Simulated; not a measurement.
# Mg2Sb2Tm, PBE: a self-consistent calculation at fixed positions

Program: an electronic-structure code (development build), plane waves with its own PAW datasets. The cell is a known structure type with other elements put in, then strained and with its atoms displaced. It was generated, and needn't be a real material.

## Input

Lengths are in Å, energies in eV and positions fractional. Keys for the starting density, mixing and convergence are left out.

```yaml
crystal:
  lattice:
    - [4.520039, 0.021189, 0.020516]
    - [-2.241669, 3.914482, -0.010295]
    - [0.033751, -7.1e-05, 7.439103]
  atoms:
    - { symbol: Mg, position: [0.33787, 0.702657, 0.646869] }
    - { symbol: Mg, position: [0.720936, 0.403864, 0.357981] }
    - { symbol: Sb, position: [0.741906, 0.369452, 0.733432] }
    - { symbol: Sb, position: [0.293033, 0.620231, 0.278799] }
    - { symbol: Tm, position: [0.075754, 0.022159, 0.030503] }
kpoints:
  mp_grid: { grid: [5, 5, 3], shift: [0.5, 0.5, 0.5] }
magnetization:
  spin_polarized: false
scf:
  occupations: { method: fermi_dirac }
  lower_state_search: "off"
hamiltonian:
  pseudopotentials: { kind: paw }
  xc: pbe
basis:
  ecutwfc: 420
```

## Result

- Free energy: -29729.6823 eV per cell, -5945.9365 eV per atom (its zero depends on the PAW datasets)
- Energy extrapolated to zero smearing: -29729.4944 eV per cell
- Valence electrons: 73
- k-points at the start of the run: 38
- Spin: not polarised

Electrons near each atom are the smooth valence density's integral over a sphere (radii in Å: Mg 1.40, Sb 1.40, Tm 1.40). The spheres may overlap, only waves up to 11 Å⁻¹ are summed, and the values aren't ionic charges.

| Atom | Electrons |
|---|---|
| Mg 1 | 9.15 |
| Mg 2 | 9.24 |
| Sb 3 | 13.35 |
| Sb 4 | 13.47 |
| Tm 5 | 20.81 |

Long-wave Fourier components of the smooth valence density, as its integral over the cell times exp(-iG·r), in electrons:

| h k l | d, Å | Re | Im |
|---|---|---|---|
| 0 0 1 | 7.439 | 5.60 | -3.69 |
| 1 0 0 | 3.933 | 7.01 | -6.85 |
| 0 1 0 | 3.925 | -6.35 | 0.05 |
| 1 -1 0 | 3.901 | -4.08 | -5.38 |
| 0 0 2 | 3.719 | -7.56 | -4.95 |
| 1 0 1 | 3.488 | 8.47 | -10.6 |
| 0 1 -1 | 3.471 | 19.3 | -4.68 |
| 0 1 1 | 3.471 | 28.3 | -4.21 |
| 1 -1 1 | 3.466 | 27.2 | -12.4 |
| 1 0 -1 | 3.466 | 28.7 | -4.88 |
| 1 -1 -1 | 3.444 | 17.3 | 1.46 |
| 1 0 2 | 2.713 | 5.77 | -10.2 |
| 1 -1 2 | 2.703 | 29.2 | -9.45 |
| 0 1 -2 | 2.700 | 20.3 | 7.75 |

This state isn't known to be the ground state.
